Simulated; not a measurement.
# Si2Ir2Ce, PBE: a self-consistent calculation at fixed positions

Program: an electronic-structure code (development build), plane waves with its own PAW datasets. The cell is a known structure type with other elements put in, at an estimated volume. It was generated, and needn't be a real material.

## Input

Lengths are in Å, energies in eV and positions fractional. Keys for the starting density, mixing and convergence are left out.

```yaml
crystal:
  lattice:
    - [0.0, 4.108784, 0.0]
    - [4.108784, 0.0, 0.0]
    - [2.054392, 2.054392, -5.054618]
  atoms:
    - { symbol: Si, position: [0.372, 0.372, 0.256] }
    - { symbol: Si, position: [0.628, 0.628, 0.744] }
    - { symbol: Ir, position: [0.75, 0.25, 0.5] }
    - { symbol: Ir, position: [0.25, 0.75, 0.5] }
    - { symbol: Ce, position: [0.0, 0.0, 0.0] }
kpoints:
  mp_grid: { grid: [5, 5, 4], shift: [0.0, 0.0, 0.5] }
magnetization:
  spin_polarized: false
scf:
  occupations: { method: gaussian, width: 0.0772 }
  lower_state_search: "off"
hamiltonian:
  pseudopotentials: { kind: paw }
  xc: pbe
basis:
  ecutwfc: 420
```

## Result

- Free energy: -31722.9345 eV per cell, -6344.5869 eV per atom (its zero depends on the PAW datasets)
- Energy extrapolated to zero smearing: -31722.9264 eV per cell
- Valence electrons: 54
- k-points at the start of the run: 30
- Spin: not polarised

Electrons near each atom are the smooth valence density's integral over a sphere (radii in Å: Si 1.40, Ir 1.40, Ce 1.40). The spheres may overlap, only waves up to 11 Å⁻¹ are summed, and the values aren't ionic charges.

| Atom | Electrons |
|---|---|
| Si 1 | 4.01 |
| Si 2 | 4.01 |
| Ir 3 | 16.27 |
| Ir 4 | 16.27 |
| Ce 5 | 9.34 |

Long-wave Fourier components of the smooth valence density, as its integral over the cell times exp(-iG·r), in electrons:

| h k l | d, Å | Re | Im |
|---|---|---|---|
| 0 0 1 | 5.055 | -19.7 | 0.00 |
| 0 1 0 | 3.806 | 3.88 | 0.00 |
| 0 1 1 | 3.806 | 3.87 | 0.00 |
| 1 0 0 | 3.806 | 3.88 | 0.00 |
| 1 0 1 | 3.806 | 3.87 | 0.00 |
| 1 1 1 | 2.905 | -13.1 | 0.00 |
| 1 -1 0 | 2.905 | -13.1 | 0.00 |
| 0 1 2 | 2.606 | 4.42 | 0.00 |
| 0 1 -1 | 2.606 | 4.43 | 0.00 |
| 1 0 2 | 2.606 | 4.42 | 0.00 |
| 1 0 -1 | 2.606 | 4.43 | 0.00 |
| 0 0 2 | 2.527 | 18.1 | 0.00 |
| 1 1 0 | 2.519 | 19.3 | 0.00 |
| 1 1 2 | 2.519 | 19.3 | 0.00 |

This state isn't known to be the ground state.
